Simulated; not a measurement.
# O4Na8, PBE: a self-consistent calculation at fixed positions

Program: an electronic-structure code (development build), plane waves with its own PAW datasets. The cell is a slab in vacuum. It was generated, and needn't be a real material.

## Input

Lengths are in Å, energies in eV and positions fractional. Keys for the starting density, mixing and convergence are left out.

```yaml
crystal:
  lattice:
    - [3.914028, 0.0, 0.0]
    - [2.012583, -3.409096, 0.0]
    - [0.0, 0.0, 29.77514158]
  atoms:
    - { symbol: O, position: [0.144006, 0.19968, 0.33402895] }
    - { symbol: O, position: [0.482493, 0.523874, 0.45077882] }
    - { symbol: O, position: [0.775466, 0.917721, 0.55543079] }
    - { symbol: O, position: [0.13198, 0.243171, 0.66393596] }
    - { symbol: Na, position: [0.519076, 0.522097, 0.36815626] }
    - { symbol: Na, position: [0.826184, 0.854296, 0.46963916] }
    - { symbol: Na, position: [0.102285, 0.269773, 0.58715331] }
    - { symbol: Na, position: [0.451344, 0.644618, 0.68770815] }
    - { symbol: Na, position: [0.811928, 0.813096, 0.31229185] }
    - { symbol: Na, position: [0.168556, 0.197141, 0.42163938] }
    - { symbol: Na, position: [0.440749, 0.544798, 0.5246695] }
    - { symbol: Na, position: [0.808697, 0.908375, 0.63376343] }
kpoints:
  mp_grid: { grid: [5, 5, 1], shift: [0.0, 0.0, 0.0] }
magnetization:
  spin_polarized: false
scf:
  occupations: { method: fermi_dirac }
hamiltonian:
  pseudopotentials: { kind: paw }
  xc: pbe
basis:
  ecutwfc: 420
efield:
  axis: 3
  dipole_correction: true
  amplitude: 0.121
```

## Result

- Free energy: -14164.4308 eV per cell, -1180.3692 eV per atom (its zero depends on the PAW datasets)
- Energy extrapolated to zero smearing: -14164.4284 eV per cell
- Valence electrons: 96
- k-points at the start of the run: 13
- Spin: not polarised

Electrons near each atom are the smooth valence density's integral over a sphere (radii in Å: O 0.95, Na 1.40). The spheres may overlap, only waves up to 11 Å⁻¹ are summed, and the values aren't ionic charges.

| Atom | Electrons |
|---|---|
| O 1 | 5.54 |
| O 2 | 5.60 |
| O 3 | 5.56 |
| O 4 | 5.57 |
| Na 5 | 8.42 |
| Na 6 | 8.50 |
| Na 7 | 8.47 |
| Na 8 | 8.42 |
| Na 9 | 8.42 |
| Na 10 | 8.43 |
| Na 11 | 8.50 |
| Na 12 | 8.47 |

Long-wave Fourier components of the smooth valence density, as its integral over the cell times exp(-iG·r), in electrons:

| h k l | d, Å | Re | Im |
|---|---|---|---|
| 0 0 1 | 29.775 | -69.5 | 0.37 |
| 0 0 2 | 14.888 | 15.0 | -0.36 |
| 0 0 3 | 9.925 | 20.1 | -0.34 |
| 0 0 4 | 7.444 | -15.0 | 1.73 |
| 0 0 5 | 5.955 | -7.99 | -3.28 |
| 0 0 6 | 4.963 | 15.1 | 4.16 |
| 0 0 7 | 4.254 | 1.11 | -3.84 |
| 0 0 8 | 3.722 | -19.5 | 2.55 |
| 1 1 0 | 3.418 | -2.45 | -0.52 |
| 0 1 0 | 3.409 | -2.52 | 3.99 |
| 1 1 1 | 3.396 | 1.24 | 0.34 |
| 1 1 -1 | 3.396 | -0.40 | -4.28 |
| 0 1 1 | 3.387 | 1.86 | 0.09 |
| 0 1 -1 | 3.387 | 2.74 | -2.91 |

This state isn't known to be the ground state.
